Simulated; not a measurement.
# Rb2PtCl6Br, a composed functional: a self-consistent calculation at fixed positions

Program: an electronic-structure code (development build), plane waves with its own PAW datasets. The cell is a crystal's, with a point defect. It was generated, and needn't be a real material.

## Input

Lengths are in Å, energies in eV and positions fractional. Keys for the starting density, mixing and convergence are left out.

```yaml
crystal:
  lattice:
    - [-0.014367, 5.10748, 5.039629]
    - [5.128156, -0.001359, 5.026621]
    - [5.127211, 5.093527, -0.000414]
  atoms:
    - { symbol: Rb, position: [0.270401, 0.257378, 0.224764] }
    - { symbol: Rb, position: [0.75456, 0.725611, 0.749976] }
    - { symbol: Pt, position: [0.026301, 0.968496, 0.017405] }
    - { symbol: Cl, position: [0.723001, 0.219282, 0.264164] }
    - { symbol: Cl, position: [0.229468, 0.777235, 0.273763] }
    - { symbol: Cl, position: [0.241167, 0.759619, 0.741365] }
    - { symbol: Cl, position: [0.724663, 0.238361, 0.766202] }
    - { symbol: Cl, position: [0.186957, 0.250892, 0.767547] }
    - { symbol: Cl, position: [0.75978, 0.769923, 0.247024] }
    - { symbol: Br, position: [0.443255, 0.456024, 0.458677] }
kpoints:
  mp_grid: { grid: [3, 3, 3], shift: [0.0, 0.0, 0.5] }
magnetization:
  spin_polarized: false
scf:
  occupations: { method: fermi_dirac }
  lower_state_search: "off"
hamiltonian:
  pseudopotentials: { kind: paw }
  xc: { exchange: { b88: 0.67, slater: 0.33 }, correlation: lyp }
basis:
  ecutwfc: 420
```

## Result

- Free energy: -28022.0182 eV per cell, -2802.2018 eV per atom (its zero depends on the PAW datasets)
- Energy extrapolated to zero smearing: -28021.9525 eV per cell
- Valence electrons: 85
- k-points at the start of the run: 14
- Spin: not polarised

Electrons near each atom are the smooth valence density's integral over a sphere (radii in Å: Rb 1.40, Pt 1.40, Cl 1.28, Br 1.40). The spheres may overlap, only waves up to 11 Å⁻¹ are summed, and the values aren't ionic charges.

| Atom | Electrons |
|---|---|
| Rb 1 | 7.43 |
| Rb 2 | 7.43 |
| Pt 3 | 16.95 |
| Cl 4 | 6.24 |
| Cl 5 | 6.32 |
| Cl 6 | 6.17 |
| Cl 7 | 6.11 |
| Cl 8 | 6.33 |
| Cl 9 | 6.22 |
| Br 10 | 6.26 |

Long-wave Fourier components of the smooth valence density, as its integral over the cell times exp(-iG·r), in electrons:

| h k l | d, Å | Re | Im |
|---|---|---|---|
| 1 0 0 | 5.893 | 11.3 | -3.89 |
| 0 1 0 | 5.872 | 12.2 | 1.47 |
| 0 0 1 | 5.871 | 10.9 | -2.79 |
| 1 1 1 | 5.870 | 15.0 | -4.54 |
| 0 1 1 | 5.135 | 16.9 | -1.58 |
| 1 0 1 | 5.101 | 16.1 | 0.99 |
| 1 1 0 | 5.033 | 16.8 | 5.60 |
| 1 -1 0 | 3.624 | 16.5 | -5.61 |
| 1 1 2 | 3.614 | 15.2 | 2.46 |
| 1 0 -1 | 3.599 | 17.5 | -2.51 |
| 1 2 1 | 3.590 | 15.3 | 3.41 |
| 2 1 1 | 3.587 | 15.3 | -0.30 |
| 0 1 -1 | 3.578 | 16.6 | 3.74 |
| 1 -1 -1 | 3.094 | 10.5 | -1.49 |

This state isn't known to be the ground state.
